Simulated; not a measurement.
# Au4Be4, r2SCAN0: a self-consistent calculation at fixed positions

Program: an electronic-structure code (development build), plane waves with its own PAW datasets. The cell is strained, with displaced atoms. It was generated, and needn't be a real material.

## Input

Lengths are in Å, energies in eV and positions fractional. Keys for the starting density, mixing and convergence are left out.

```yaml
crystal:
  lattice:
    - [4.640612, 0.002799, 0.002371]
    - [0.002799, 4.654777, 0.006254]
    - [0.002371, 0.006254, 4.653081]
  atoms:
    - { symbol: Au, position: [0.153623, 0.14997, 0.148092] }
    - { symbol: Au, position: [0.349857, 0.846984, 0.659901] }
    - { symbol: Au, position: [0.664268, 0.357665, 0.851606] }
    - { symbol: Au, position: [0.840726, 0.643136, 0.348416] }
    - { symbol: Be, position: [0.85376, 0.846226, 0.849403] }
    - { symbol: Be, position: [0.654106, 0.156953, 0.345542] }
    - { symbol: Be, position: [0.341595, 0.666575, 0.15379] }
    - { symbol: Be, position: [0.151612, 0.345237, 0.659063] }
kpoints:
  mp_grid: { grid: [2, 2, 2], shift: [0, 0, 0] }
magnetization:
  spin_polarized: false
scf:
  occupations: { method: cold, width: 0.0162 }
hamiltonian:
  pseudopotentials: { kind: paw }
  xc: r2scan0
basis:
  ecutwfc: 500
```

## Result

The hybrid ran on the mesh above. Its free energy and density were then corrected to a 4×4×4 mesh, by adding the change that an r2SCAN run showed between the two meshes.

- Free energy: -53016.5688 eV per cell, -6627.0711 eV per atom (its zero depends on the PAW datasets)
- Valence electrons: 84
- k-points at the start of the run: 8
- Spin: not polarised

Electrons near each atom are the smooth valence density's integral over a sphere (radii in Å: Au 1.40, Be 1.31). The spheres may overlap, only waves up to 11 Å⁻¹ are summed, and the values aren't ionic charges.

| Atom | Electrons |
|---|---|
| Au 1 | 18.15 |
| Au 2 | 18.14 |
| Au 3 | 18.16 |
| Au 4 | 18.15 |
| Be 5 | 2.05 |
| Be 6 | 2.01 |
| Be 7 | 2.04 |
| Be 8 | 2.02 |

Long-wave Fourier components of the smooth valence density, as its integral over the cell times exp(-iG·r), in electrons:

| h k l | d, Å | Re | Im |
|---|---|---|---|
| 0 1 0 | 4.655 | -1.28 | 0.26 |
| 0 0 1 | 4.653 | 1.25 | 0.47 |
| 1 0 0 | 4.641 | 0.23 | 1.01 |
| 0 1 1 | 3.295 | -0.49 | -21.8 |
| 1 1 0 | 3.288 | -0.03 | -25.6 |
| 1 0 1 | 3.288 | 0.78 | -21.9 |
| 0 1 -1 | 3.286 | 1.37 | -22.1 |
| 1 -1 0 | 3.284 | -0.40 | -22.6 |
| 1 0 -1 | 3.284 | 0.21 | 21.0 |
| 1 1 1 | 2.689 | 9.30 | 21.0 |
| 1 -1 -1 | 2.685 | 8.57 | 21.8 |
| 1 1 -1 | 2.682 | 7.86 | -22.6 |
| 1 -1 1 | 2.682 | 7.43 | -22.6 |
| 0 2 0 | 2.327 | -9.96 | -0.06 |

This state isn't known to be the ground state.
